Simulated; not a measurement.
# VCl2, a composed functional: a self-consistent calculation at fixed positions

Program: an electronic-structure code (development build), plane waves with its own PAW datasets. The cell matches entry 1528165 of the Crystallography Open Database, at 0.969 times its volume per atom.

## Input

Lengths are in Å, energies in eV and positions fractional. Keys for the starting density, mixing and convergence are left out.

```yaml
crystal:
  lattice:
    - [3.56190998, 0.0, 0.0]
    - [-1.78095499, 3.08470309, 0.0]
    - [0.0, 0.0, 5.76831533]
  atoms:
    - { symbol: V, position: [0.0, 0.0, 0.0] }
    - { symbol: Cl, position: [0.3333, 0.6667, 0.25] }
    - { symbol: Cl, position: [0.6667, 0.3333, 0.75] }
kpoints:
  mp_grid: { grid: [4, 4, 2], shift: [0, 0, 0] }
magnetization:
  spin_polarized: false
scf:
  occupations: { method: fermi_dirac }
hamiltonian:
  pseudopotentials: { kind: paw }
  xc: { exchange: pbe, correlation: pbe, exx: { coeff: 0.131 } }
basis:
  ecutwfc: 420
```

## Result

The hybrid ran on the mesh above. Its free energy and density were then corrected to a 6×6×3 mesh, by adding the change that a PBE run showed between the two meshes.

- Free energy: -5073.8933 eV per cell, -1691.2978 eV per atom (its zero depends on the PAW datasets)
- Valence electrons: 27
- k-points at the start of the run: 14
- Spin: not polarised

Electrons near each atom are the smooth valence density's integral over a sphere (radii in Å: V 1.40, Cl 1.28). The spheres may overlap, only waves up to 11 Å⁻¹ are summed, and the values aren't ionic charges.

| Atom | Electrons |
|---|---|
| V 1 | 11.90 |
| Cl 2 | 6.26 |
| Cl 3 | 6.26 |

Long-wave Fourier components of the smooth valence density, as its integral over the cell times exp(-iG·r), in electrons:

| h k l | d, Å | Re | Im |
|---|---|---|---|
| 0 0 1 | 5.768 | 11.2 | 0.00 |
| 1 -1 0 | 3.085 | 4.76 | 0.00 |
| 0 1 0 | 3.085 | 4.80 | 0.00 |
| 1 0 0 | 3.085 | 4.80 | 0.00 |
| 0 0 2 | 2.884 | 1.53 | 0.00 |
| 1 -1 1 | 2.720 | 12.8 | 0.00 |
| 1 -1 -1 | 2.720 | 2.48 | 0.00 |
| 1 0 1 | 2.720 | 2.54 | 0.00 |
| 1 0 -1 | 2.720 | 12.9 | 0.00 |
| 0 1 1 | 2.720 | 12.9 | 0.00 |
| 0 1 -1 | 2.720 | 2.54 | 0.00 |
| 1 -1 2 | 2.107 | 7.81 | 0.00 |
| 1 -1 -2 | 2.107 | 7.72 | 0.00 |
| 1 0 2 | 2.107 | 7.81 | 0.00 |

A later search on this cell and these settings reached a state 51 meV per atom lower, so the state above isn't the ground state.
